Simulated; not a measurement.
# Co2Cl4, r2SCAN: a self-consistent calculation at fixed positions

Program: an electronic-structure code (development build), plane waves with its own PAW datasets. The cell is strained, with displaced atoms. It was generated, and needn't be a real material.

## Input

Lengths are in Å, energies in eV and positions fractional. Keys for the starting density, mixing and convergence are left out.

```yaml
crystal:
  lattice:
    - [5.406989, 3.060614, 0.044026]
    - [-1.832077, 3.112138, -0.003136]
    - [-1.7788, 1.062238, 5.921153]
  atoms:
    - { symbol: Co, position: [0.004057, 0.004293, 0.022314] }
    - { symbol: Co, position: [0.485365, 0.492402, 0.993777] }
    - { symbol: Cl, position: [0.289996, 0.117456, 0.781743] }
    - { symbol: Cl, position: [0.788845, 0.61807, 0.761687] }
    - { symbol: Cl, position: [0.203337, 0.393533, 0.236174] }
    - { symbol: Cl, position: [0.719316, 0.889616, 0.233225] }
kpoints:
  mp_grid: { grid: [3, 5, 3], shift: [0.0, 0.5, 0.5] }
magnetization:
  spin_polarized: false
scf:
  occupations: { method: fermi_dirac }
  lower_state_search: "off"
hamiltonian:
  pseudopotentials: { kind: paw }
  xc: r2scan
basis:
  ecutwfc: 500
```

## Result

- Free energy: -14599.7818 eV per cell, -2433.2970 eV per atom (its zero depends on the PAW datasets)
- Energy extrapolated to zero smearing: -14599.5948 eV per cell
- Valence electrons: 62
- k-points at the start of the run: 23
- Spin: not polarised

Electrons near each atom are the smooth valence density's integral over a sphere (radii in Å: Co 1.39, Cl 1.28). The spheres may overlap, only waves up to 11 Å⁻¹ are summed, and the values aren't ionic charges.

| Atom | Electrons |
|---|---|
| Co 1 | 16.20 |
| Co 2 | 16.14 |
| Cl 3 | 6.21 |
| Cl 4 | 6.16 |
| Cl 5 | 6.21 |
| Cl 6 | 6.19 |

Long-wave Fourier components of the smooth valence density, as its integral over the cell times exp(-iG·r), in electrons:

| h k l | d, Å | Re | Im |
|---|---|---|---|
| 1 0 0 | 6.134 | 0.60 | -1.61 |
| 0 0 1 | 5.930 | 33.4 | -1.61 |
| 1 0 -1 | 4.647 | -0.22 | 0.90 |
| 1 0 1 | 3.961 | -0.20 | -5.10 |
| 0 1 0 | 3.456 | -0.06 | -0.92 |
| 0 1 1 | 3.453 | 0.30 | -3.65 |
| 1 -1 -1 | 3.092 | 13.2 | 1.29 |
| 2 0 0 | 3.067 | 12.4 | 1.76 |
| 1 1 0 | 3.050 | 13.5 | 1.48 |
| 1 -1 0 | 2.973 | 31.0 | 0.72 |
| 0 0 2 | 2.965 | 11.2 | -1.97 |
| 1 1 1 | 2.932 | 30.6 | -0.49 |
| 2 0 -1 | 2.920 | 29.3 | 2.99 |
| 1 0 -2 | 2.852 | -1.63 | 2.87 |

This state isn't known to be the ground state.
